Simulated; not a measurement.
# Mg2W2O8, r2SCAN: a self-consistent calculation at fixed positions

Program: an electronic-structure code (development build), plane waves with its own PAW datasets. The cell is strained, with displaced atoms. It was generated, and needn't be a real material. It carries a charge of -1 e.

## Input

Lengths are in Å, energies in eV and positions fractional. Keys for the starting density, mixing and convergence are left out.

```yaml
crystal:
  lattice:
    - [4.715314, -0.007232, -0.018664]
    - [-0.008753, 5.710271, 0.00925]
    - [-0.091576, 0.008158, 4.907432]
  atoms:
    - { symbol: Mg, position: [0.500601, 0.670358, 0.247838] }
    - { symbol: Mg, position: [0.504432, 0.328303, 0.748342] }
    - { symbol: W, position: [0.005175, 0.183653, 0.254083] }
    - { symbol: W, position: [0.999134, 0.823182, 0.749652] }
    - { symbol: O, position: [0.207835, 0.105411, 0.937626] }
    - { symbol: O, position: [0.780332, 0.104784, 0.561411] }
    - { symbol: O, position: [0.782669, 0.888545, 0.064577] }
    - { symbol: O, position: [0.218101, 0.890163, 0.428721] }
    - { symbol: O, position: [0.256743, 0.382972, 0.396552] }
    - { symbol: O, position: [0.734357, 0.374139, 0.106453] }
    - { symbol: O, position: [0.745406, 0.622681, 0.601501] }
    - { symbol: O, position: [0.257163, 0.627187, 0.899456] }
kpoints:
  mp_grid: { grid: [4, 3, 4], shift: [0.5, 0.5, 0.0] }
magnetization:
  spin_polarized: false
scf:
  occupations: { method: fermi_dirac }
  lower_state_search: "off"
hamiltonian:
  pseudopotentials: { kind: paw }
  xc: r2scan
total_charge: -1
basis:
  ecutwfc: 500
```

## Result

- Free energy: -29195.3439 eV per cell, -2432.9453 eV per atom (its zero depends on the PAW datasets)
- Energy extrapolated to zero smearing: -29195.2526 eV per cell
- Valence electrons: 97
- k-points at the start of the run: 24
- Spin: not polarised

Electrons near each atom are the smooth valence density's integral over a sphere (radii in Å: Mg 1.40, W 1.40, O 0.95). The spheres may overlap, only waves up to 11 Å⁻¹ are summed, and the values aren't ionic charges.

| Atom | Electrons |
|---|---|
| Mg 1 | 9.63 |
| Mg 2 | 9.49 |
| W 3 | 13.73 |
| W 4 | 13.71 |
| O 5 | 5.88 |
| O 6 | 5.87 |
| O 7 | 5.86 |
| O 8 | 5.85 |
| O 9 | 5.90 |
| O 10 | 5.87 |
| O 11 | 5.88 |
| O 12 | 5.87 |

Long-wave Fourier components of the smooth valence density, as the integral over the cell of the density times exp(-iG·r), in electrons:

| h k l | d, Å | Re | Im |
|---|---|---|---|
| 0 1 0 | 5.710 | 2.63 | 0.28 |
| 0 0 1 | 4.907 | -0.20 | -0.61 |
| 1 0 0 | 4.714 | 7.27 | 0.09 |
| 0 1 1 | 3.728 | -5.58 | 0.84 |
| 0 1 -1 | 3.716 | 5.87 | -0.02 |
| 1 -1 0 | 3.641 | 18.4 | -0.08 |
| 1 1 0 | 3.630 | 18.7 | -0.08 |
| 1 0 -1 | 3.439 | 0.48 | -0.49 |
| 1 0 1 | 3.362 | -0.79 | 0.01 |
| 1 -1 -1 | 2.952 | -23.2 | -0.14 |
| 1 1 -1 | 2.940 | 23.9 | -0.56 |
| 1 1 1 | 2.897 | -23.1 | -0.02 |
| 1 -1 1 | 2.897 | 23.7 | -0.23 |
| 0 2 0 | 2.855 | -12.2 | 0.41 |

This state isn't known to be the ground state.
